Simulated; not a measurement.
# CH4, r2SCAN: a self-consistent calculation at fixed positions

Program: an electronic-structure code (development build), plane waves with its own PAW datasets. The system is an isolated atom, molecule or cluster in a periodic box.

## Input

Lengths are in Å, energies in eV and positions fractional. Keys for the starting density, mixing and convergence are left out.

```yaml
crystal:
  lattice:
    - [11.588755, 0.0, 0.0]
    - [0.0, 11.594018, 0.0]
    - [0.0, 0.0, 11.539535]
  atoms:
    - { symbol: C, position: [0.520624463, 0.482884944, 0.48776513] }
    - { symbol: H, position: [0.568866788, 0.485428316, 0.567027873] }
    - { symbol: H, position: [0.431133212, 0.443739374, 0.518044911] }
    - { symbol: H, position: [0.543056118, 0.430937488, 0.432972127] }
    - { symbol: H, position: [0.494829214, 0.569062512, 0.459075387] }
kpoints:
  mp_grid: { grid: [1, 1, 1], shift: [0.0, 0.0, 0.0] }
magnetization:
  spin_polarized: false
scf:
  occupations: { method: fermi_dirac }
  lower_state_search: "off"
hamiltonian:
  pseudopotentials: { kind: paw }
  xc: r2scan
basis:
  ecutwfc: 500
```

## Result

- Free energy: -315.7080 eV per cell, -63.1416 eV per atom (its zero depends on the PAW datasets)
- Energy extrapolated to zero smearing: -315.7080 eV per cell
- Valence electrons: 8
- k-points at the start of the run: 1
- Spin: not polarised

Electrons near each atom are the smooth valence density's integral over a sphere (radii in Å: C 1.06, H 0.66). The spheres may overlap, only waves up to 11 Å⁻¹ are summed, and the values aren't ionic charges.

| Atom | Electrons |
|---|---|
| C 1 | 4.73 |
| H 2 | 0.89 |
| H 3 | 0.78 |
| H 4 | 1.14 |
| H 5 | 0.87 |

Long-wave Fourier components of the smooth valence density, as its integral over the cell times exp(-iG·r), in electrons:

| h k l | d, Å | Re | Im |
|---|---|---|---|
| 0 1 0 | 11.594 | -7.49 | -0.83 |
| 1 0 0 | 11.589 | -7.50 | 0.73 |
| 0 0 1 | 11.540 | -7.53 | -0.43 |
| 1 1 0 | 8.196 | 7.09 | 0.05 |
| 1 -1 0 | 8.196 | 6.96 | -1.46 |
| 0 1 1 | 8.179 | 7.04 | 1.16 |
| 0 1 -1 | 8.179 | 7.07 | 0.40 |
| 1 0 1 | 8.177 | 7.09 | -0.21 |
| 1 0 -1 | 8.177 | 7.04 | -1.10 |
| 1 1 1 | 6.682 | -6.67 | -0.50 |
| 1 1 -1 | 6.682 | -6.68 | 0.36 |
| 1 -1 1 | 6.682 | -6.61 | 1.00 |
| 1 -1 -1 | 6.682 | -6.54 | 1.69 |
| 0 2 0 | 5.797 | 6.14 | 1.47 |

This state isn't known to be the ground state.
